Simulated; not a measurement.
# GeLiGa, a composed functional: a self-consistent calculation at fixed positions

Program: an electronic-structure code (development build), plane waves with its own PAW datasets. The cell is a known structure type with other elements put in, at an estimated volume. It was generated, and needn't be a real material.

## Input

Lengths are in Å, energies in eV and positions fractional. Keys for the starting density, mixing and convergence are left out.

```yaml
crystal:
  lattice:
    - [0.0, 3.090993, 3.090993]
    - [3.090993, 0.0, 3.090993]
    - [3.090993, 3.090993, 0.0]
  atoms:
    - { symbol: Ge, position: [0.5, 0.5, 0.5] }
    - { symbol: Li, position: [0.0, 0.0, 0.0] }
    - { symbol: Ga, position: [0.25, 0.25, 0.25] }
kpoints:
  mp_grid: { grid: [3, 3, 3], shift: [0, 0, 0] }
magnetization:
  spin_polarized: false
scf:
  occupations: { method: fermi_dirac, width: 0.1252 }
hamiltonian:
  pseudopotentials: { kind: paw }
  xc:
    exchange: pbe
    correlation: pbe
    exx: { coeff: 0.33, omega: 0.102 }
basis:
  ecutwfc: 420
```

## Result

The hybrid ran on the mesh above. Its free energy and density were then corrected to a 5×5×5 mesh, by adding the change that a PBE run showed between the two meshes.

- Free energy: -8285.0885 eV per cell, -2761.6962 eV per atom (its zero depends on the PAW datasets)
- Valence electrons: 30
- k-points at the start of the run: 4
- Spin: not polarised

Electrons near each atom are the smooth valence density's integral over a sphere (radii in Å: Ge 1.40, Li 1.40, Ga 1.40). The spheres may overlap, only waves up to 11 Å⁻¹ are summed, and the values aren't ionic charges.

| Atom | Electrons |
|---|---|
| Ge 1 | 12.84 |
| Li 2 | 2.60 |
| Ga 3 | 11.97 |

Long-wave Fourier components of the smooth valence density, as the integral over the cell of the density times exp(-iG·r), in electrons:

| h k l | d, Å | Re | Im |
|---|---|---|---|
| 0 1 0 | 3.569 | -8.63 | -9.89 |
| 1 0 0 | 3.569 | -8.63 | -9.89 |
| 0 0 1 | 3.569 | -8.63 | -9.89 |
| 1 1 1 | 3.569 | -8.63 | 9.89 |
| 0 1 1 | 3.091 | 2.44 | 0.00 |
| 1 0 1 | 3.091 | 2.44 | 0.00 |
| 1 1 0 | 3.091 | 2.44 | 0.00 |
| 0 1 -1 | 2.186 | 16.7 | 0.00 |
| 1 0 -1 | 2.186 | 16.7 | 0.00 |
| 1 1 2 | 2.186 | 16.7 | 0.00 |
| 1 2 1 | 2.186 | 16.7 | 0.00 |
| 1 -1 0 | 2.186 | 16.7 | 0.00 |
| 2 1 1 | 2.186 | 16.7 | 0.00 |
| 0 2 1 | 1.864 | -5.38 | 6.50 |

This state isn't known to be the ground state.
